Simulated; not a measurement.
# AsOSCH3, a composed functional: a self-consistent calculation at fixed positions

Program: an electronic-structure code (development build), plane waves with its own PAW datasets. The system is an isolated atom, molecule or cluster in a periodic box.

## Input

Lengths are in Å, energies in eV and positions fractional. Keys for the starting density, mixing and convergence are left out.

```yaml
crystal:
  lattice:
    - [10.901467, 0.0, 0.0]
    - [0.0, 10.029261, 0.0]
    - [0.0, 0.0, 13.075525]
  atoms:
    - { symbol: As, position: [0.457822774, 0.585397122, 0.664113587], spin: 2.0 }
    - { symbol: O, position: [0.58843654, 0.501530282, 0.594016584] }
    - { symbol: S, position: [0.59488719, 0.591545446, 0.486657508] }
    - { symbol: C, position: [0.493545993, 0.504791293, 0.414418106] }
    - { symbol: H, position: [0.40511281, 0.556018564, 0.404857767] }
    - { symbol: H, position: [0.467766382, 0.408454554, 0.449950279] }
    - { symbol: H, position: [0.522737924, 0.479016254, 0.335886413] }
kpoints:
  mp_grid: { grid: [1, 1, 1], shift: [0.0, 0.0, 0.0] }
magnetization:
  spin_polarized: true
scf:
  occupations: { method: fermi_dirac }
hamiltonian:
  pseudopotentials: { kind: paw }
  xc: { exchange: r2scan, correlation: pbe }
basis:
  ecutwfc: 500
```

## Result

- Free energy: -6634.8491 eV per cell, -947.8356 eV per atom (its zero depends on the PAW datasets)
- Energy extrapolated to zero smearing: -6634.8491 eV per cell
- Valence electrons: 34
- k-points at the start of the run: 1
- Spin: collinear
- Total spin moment of the cell: about 2.0 μB

Electrons near each atom are the smooth valence density's integral over a sphere (radii in Å: As 1.40, O 0.95, S 1.32, C 1.06, H 0.66). The spheres may overlap, only waves up to 11 Å⁻¹ are summed, and the values aren't ionic charges. The spin moments are the program's own, from other spheres that don't overlap.

| Atom | Electrons | Spin moment, μB |
|---|---|---|
| As 1 | 13.87 | 0.34 |
| O 2 | 5.76 | 0.06 |
| S 3 | 6.08 | 0.04 |
| C 4 | 4.64 | 0.00 |
| H 5 | 0.88 | 0.00 |
| H 6 | 0.85 | 0.00 |
| H 7 | 0.86 | 0.00 |

Long-wave Fourier components of the smooth valence density, as its integral over the cell times exp(-iG·r), in electrons:

| h k l | d, Å | Re | Im |
|---|---|---|---|
| 0 0 1 | 13.075 | -23.7 | 11.7 |
| 1 0 0 | 10.902 | -30.0 | 1.85 |
| 0 1 0 | 10.029 | -29.2 | 10.2 |
| 1 0 1 | 8.373 | 22.0 | -13.7 |
| 1 0 -1 | 8.373 | 19.3 | 7.59 |
| 0 1 1 | 7.958 | 14.6 | -16.2 |
| 0 1 -1 | 7.958 | 26.4 | 3.33 |
| 1 1 0 | 7.381 | 26.2 | -10.7 |
| 1 -1 0 | 7.381 | 25.5 | 7.20 |
| 0 0 2 | 6.538 | 3.11 | -11.1 |
| 1 1 1 | 6.428 | -12.6 | 18.6 |
| 1 1 -1 | 6.428 | -22.1 | -2.17 |
| 1 -1 1 | 6.428 | -24.8 | 4.43 |
| 1 -1 -1 | 6.428 | -12.0 | -10.0 |

This state isn't known to be the ground state.
